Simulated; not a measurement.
# Ce2B4Ru4, PBE: a self-consistent calculation at fixed positions

Program: an electronic-structure code (development build), plane waves with its own PAW datasets. The cell is disordered. It was generated, and needn't be a real material.

## Input

Lengths are in Å, energies in eV and positions fractional. Keys for the starting density, mixing and convergence are left out.

```yaml
crystal:
  lattice:
    - [5.082393, 0.73888, 0.652366]
    - [-0.137435, 5.609973, -1.066749]
    - [-0.052828, 0.093217, 5.436141]
  atoms:
    - { symbol: Ce, position: [0.14533, 0.721488, 0.598658] }
    - { symbol: B, position: [0.748065, 0.166462, 0.086108] }
    - { symbol: B, position: [0.949814, 0.11968, 0.507233] }
    - { symbol: B, position: [0.462093, 0.244246, 0.902115] }
    - { symbol: B, position: [0.960126, 0.432915, 0.272204] }
    - { symbol: Ce, position: [0.583093, 0.649874, 0.104698] }
    - { symbol: Ru, position: [0.053739, 0.88741, 0.136422] }
    - { symbol: Ru, position: [0.640123, 0.424534, 0.577129] }
    - { symbol: Ru, position: [0.045528, 0.325649, 0.858667] }
    - { symbol: Ru, position: [0.330344, 0.216621, 0.298259] }
kpoints:
  mp_grid: { grid: [4, 3, 4], shift: [0.0, 0.0, 0.0] }
magnetization:
  spin_polarized: false
scf:
  occupations: { method: fermi_dirac }
  lower_state_search: "off"
hamiltonian:
  pseudopotentials: { kind: paw }
  xc: pbe
basis:
  ecutwfc: 420
```

## Result

- Free energy: -37287.9114 eV per cell, -3728.7911 eV per atom (its zero depends on the PAW datasets)
- Energy extrapolated to zero smearing: -37287.7395 eV per cell
- Valence electrons: 100
- k-points at the start of the run: 26
- Spin: not polarised

Electrons near each atom are the smooth valence density's integral over a sphere (radii in Å: Ce 1.40, B 1.15, Ru 1.40). The spheres may overlap, only waves up to 11 Å⁻¹ are summed, and the values aren't ionic charges.

| Atom | Electrons |
|---|---|
| Ce 1 | 9.54 |
| B 2 | 2.78 |
| B 3 | 2.80 |
| B 4 | 2.72 |
| B 5 | 2.88 |
| Ce 6 | 9.56 |
| Ru 7 | 15.32 |
| Ru 8 | 15.34 |
| Ru 9 | 15.32 |
| Ru 10 | 15.35 |

Long-wave Fourier components of the smooth valence density, as its integral over the cell times exp(-iG·r), in electrons:

| h k l | d, Å | Re | Im |
|---|---|---|---|
| 0 1 0 | 5.592 | -11.2 | -14.1 |
| 0 0 1 | 5.308 | 2.41 | -8.66 |
| 1 0 0 | 5.106 | 10.5 | -8.89 |
| 0 1 -1 | 4.258 | 4.20 | 19.8 |
| 1 1 0 | 4.008 | 9.08 | -6.38 |
| 1 0 1 | 3.961 | 3.58 | 3.34 |
| 1 -1 0 | 3.570 | 12.5 | -16.3 |
| 0 1 1 | 3.540 | 12.5 | -10.4 |
| 1 0 -1 | 3.451 | 18.6 | -7.11 |
| 1 -1 1 | 3.306 | -8.35 | -1.96 |
| 1 1 -1 | 3.235 | -13.1 | -7.21 |
| 1 1 1 | 3.163 | 0.47 | -1.05 |
| 0 2 0 | 2.796 | -12.3 | 13.3 |
| 1 -1 -1 | 2.708 | 13.5 | 23.2 |

This state isn't known to be the ground state.
